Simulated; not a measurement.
# O4Fe2Tl2, a composed functional: a self-consistent calculation at fixed positions

Program: an electronic-structure code (development build), plane waves with its own PAW datasets. The cell is a known structure type with other elements put in, at an estimated volume. It was generated, and needn't be a real material.

## Input

Lengths are in Å, energies in eV and positions fractional. Keys for the starting density, mixing and convergence are left out.

```yaml
crystal:
  lattice:
    - [0.0, 3.68283599, 3.68283599]
    - [3.68283599, 0.0, 3.68283599]
    - [3.68283599, 3.68283599, 0.0]
  atoms:
    - { symbol: O, position: [0.125, 0.125, 0.125] }
    - { symbol: O, position: [0.625, 0.125, 0.125] }
    - { symbol: O, position: [0.125, 0.125, 0.625] }
    - { symbol: O, position: [0.125, 0.625, 0.125] }
    - { symbol: Fe, position: [0.0, 0.0, 0.0] }
    - { symbol: Fe, position: [0.25, 0.25, 0.25] }
    - { symbol: Tl, position: [0.5, 0.5, 0.5] }
    - { symbol: Tl, position: [0.75, 0.75, 0.75] }
kpoints:
  mp_grid: { grid: [4, 4, 4], shift: [0.0, 0.0, 0.0] }
magnetization:
  spin_polarized: false
scf:
  occupations: { method: gaussian, width: 0.0876 }
  lower_state_search: "off"
hamiltonian:
  pseudopotentials: { kind: paw }
  xc:
    exchange: { pbe: { weight: 1.0, kappa: 0.575, mu: 0.2018 } }
    correlation: lda
basis:
  ecutwfc: 420
```

## Result

- Free energy: -34281.8636 eV per cell, -4285.2330 eV per atom (its zero depends on the PAW datasets)
- Energy extrapolated to zero smearing: -34281.8477 eV per cell
- Valence electrons: 82
- k-points at the start of the run: 8
- Spin: not polarised

Electrons near each atom are the smooth valence density's integral over a sphere (radii in Å: O 0.95, Fe 1.40, Tl 1.40). The spheres may overlap, only waves up to 11 Å⁻¹ are summed, and the values aren't ionic charges.

| Atom | Electrons |
|---|---|
| O 1 | 6.07 |
| O 2 | 6.07 |
| O 3 | 6.07 |
| O 4 | 6.07 |
| Fe 5 | 20.16 |
| Fe 6 | 20.16 |
| Tl 7 | 11.29 |
| Tl 8 | 11.29 |

Long-wave Fourier components of the smooth valence density, as its integral over the cell times exp(-iG·r), in electrons:

| h k l | d, Å | Re | Im |
|---|---|---|---|
| 0 0 1 | 4.253 | 11.4 | -11.4 |
| 0 1 0 | 4.253 | 11.4 | -11.4 |
| 1 0 0 | 4.253 | 11.4 | -11.4 |
| 1 1 1 | 4.253 | 11.4 | 11.4 |
| 0 1 -1 | 2.604 | 32.5 | 0.00 |
| 1 0 -1 | 2.604 | 32.5 | 0.00 |
| 1 1 2 | 2.604 | 32.5 | 0.00 |
| 1 2 1 | 2.604 | 32.5 | 0.00 |
| 1 -1 0 | 2.604 | 32.5 | 0.00 |
| 2 1 1 | 2.604 | 32.5 | 0.00 |
| 1 2 2 | 2.221 | -0.30 | 0.30 |
| 2 1 2 | 2.221 | -0.30 | 0.30 |
| 0 1 2 | 2.221 | -0.30 | -0.30 |
| 0 2 1 | 2.221 | -0.30 | -0.30 |

This state isn't known to be the ground state.
